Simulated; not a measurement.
# Cu3PdH, PBE: a self-consistent calculation at fixed positions

Program: an electronic-structure code (development build), plane waves with its own PAW datasets. The cell is a crystal's, with a point defect. It was generated, and needn't be a real material.

## Input

Lengths are in Å, energies in eV and positions fractional. Keys for the starting density, mixing and convergence are left out.

```yaml
crystal:
  lattice:
    - [3.753539, 0.025156, 0.004654]
    - [0.025156, 3.777311, 0.028583]
    - [0.004606, 0.028289, 3.705009]
  atoms:
    - { symbol: Cu, position: [0.001153, 0.469188, 0.487496] }
    - { symbol: Cu, position: [0.499708, 0.00306, 0.489777] }
    - { symbol: Cu, position: [0.483911, 0.495435, 0.02408] }
    - { symbol: Pd, position: [0.994703, 0.974392, 0.002439] }
    - { symbol: H, position: [0.973496, 0.002728, 0.495373] }
kpoints:
  mp_grid: { grid: [5, 5, 5], shift: [0.0, 0.5, 0.0] }
magnetization:
  spin_polarized: false
scf:
  occupations: { method: fermi_dirac }
  lower_state_search: "off"
hamiltonian:
  pseudopotentials: { kind: paw }
  xc: pbe
basis:
  ecutwfc: 420
```

## Result

- Free energy: -26864.2441 eV per cell, -5372.8488 eV per atom (its zero depends on the PAW datasets)
- Energy extrapolated to zero smearing: -26864.2288 eV per cell
- Valence electrons: 76
- k-points at the start of the run: 63
- Spin: not polarised

Electrons near each atom are the smooth valence density's integral over a sphere (radii in Å: Cu 1.40, Pd 1.40, H 0.66). The spheres may overlap, only waves up to 11 Å⁻¹ are summed, and the values aren't ionic charges.

| Atom | Electrons |
|---|---|
| Cu 1 | 18.84 |
| Cu 2 | 18.84 |
| Cu 3 | 18.72 |
| Pd 4 | 17.57 |
| H 5 | 0.70 |

Long-wave Fourier components of the smooth valence density, as the integral over the cell of the density times exp(-iG·r), in electrons:

| h k l | d, Å | Re | Im |
|---|---|---|---|
| 0 1 0 | 3.777 | -1.56 | -1.68 |
| 1 0 0 | 3.753 | -1.64 | -1.18 |
| 0 0 1 | 3.705 | -3.15 | -4.88 |
| 1 1 0 | 2.680 | -2.77 | 1.59 |
| 0 1 1 | 2.665 | -4.30 | 6.29 |
| 1 -1 0 | 2.645 | -2.59 | 2.23 |
| 1 0 1 | 2.640 | -3.79 | 0.69 |
| 1 0 -1 | 2.634 | -3.38 | -2.67 |
| 0 1 -1 | 2.625 | -3.81 | 2.11 |
| 1 1 1 | 2.184 | 43.7 | 4.89 |
| 1 -1 -1 | 2.162 | 43.1 | -2.17 |
| 1 1 -1 | 2.159 | 43.1 | 5.31 |
| 1 -1 1 | 2.143 | 43.4 | -2.65 |
| 0 2 0 | 1.888 | 38.4 | 6.41 |

This state isn't known to be the ground state.
